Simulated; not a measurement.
# ZnCoS, RPBE: a self-consistent calculation at fixed positions

Program: an electronic-structure code (development build), plane waves with its own PAW datasets. The cell is a known structure type with other elements put in, then strained and with its atoms displaced. It was generated, and needn't be a real material.

## Input

Lengths are in Å, energies in eV and positions fractional. Keys for the starting density, mixing and convergence are left out.

```yaml
crystal:
  lattice:
    - [0.022104, 2.624027, 2.678059]
    - [2.647423, 0.055952, 2.644211]
    - [2.684965, 2.627722, 0.018409]
  atoms:
    - { symbol: Zn, position: [0.809982, 0.717038, 0.762285] }
    - { symbol: Co, position: [0.245142, 0.234218, 0.282595] }
    - { symbol: S, position: [0.993576, 0.961463, 0.006455] }
kpoints:
  mp_grid: { grid: [6, 6, 6], shift: [0.0, 0.5, 0.5] }
magnetization:
  spin_polarized: false
scf:
  occupations: { method: fermi_dirac, width: 0.0395 }
  lower_state_search: "off"
hamiltonian:
  pseudopotentials: { kind: paw }
  xc: rpbe
basis:
  ecutwfc: 420
```

## Result

- Free energy: -9359.4187 eV per cell, -3119.8062 eV per atom (its zero depends on the PAW datasets)
- Energy extrapolated to zero smearing: -9359.4120 eV per cell
- Valence electrons: 35
- k-points at the start of the run: 108
- Spin: not polarised

Electrons near each atom are the smooth valence density's integral over a sphere (radii in Å: Zn 1.40, Co 1.39, S 1.32). The spheres may overlap, only waves up to 11 Å⁻¹ are summed, and the values aren't ionic charges.

| Atom | Electrons |
|---|---|
| Zn 1 | 12.08 |
| Co 2 | 17.32 |
| S 3 | 6.07 |

Long-wave Fourier components of the smooth valence density, as its integral over the cell times exp(-iG·r), in electrons:

| h k l | d, Å | Re | Im |
|---|---|---|---|
| 1 1 1 | 3.080 | 1.49 | 5.20 |
| 0 0 1 | 3.050 | 0.69 | -4.18 |
| 1 0 0 | 3.045 | 6.18 | -4.78 |
| 0 1 0 | 2.993 | 2.00 | -3.79 |
| 0 1 1 | 2.655 | -17.5 | 0.69 |
| 1 1 0 | 2.651 | -17.5 | 0.41 |
| 1 0 1 | 2.597 | -16.5 | 5.44 |
| 1 0 -1 | 1.882 | 15.2 | 0.39 |
| 1 1 2 | 1.878 | 15.0 | -4.32 |
| 2 1 1 | 1.874 | 14.5 | -3.78 |
| 1 2 1 | 1.870 | 15.5 | 0.22 |
| 0 1 -1 | 1.837 | 14.7 | 4.46 |
| 1 -1 0 | 1.836 | 14.3 | -3.97 |
| 1 2 2 | 1.608 | -0.72 | -2.38 |

This state isn't known to be the ground state.
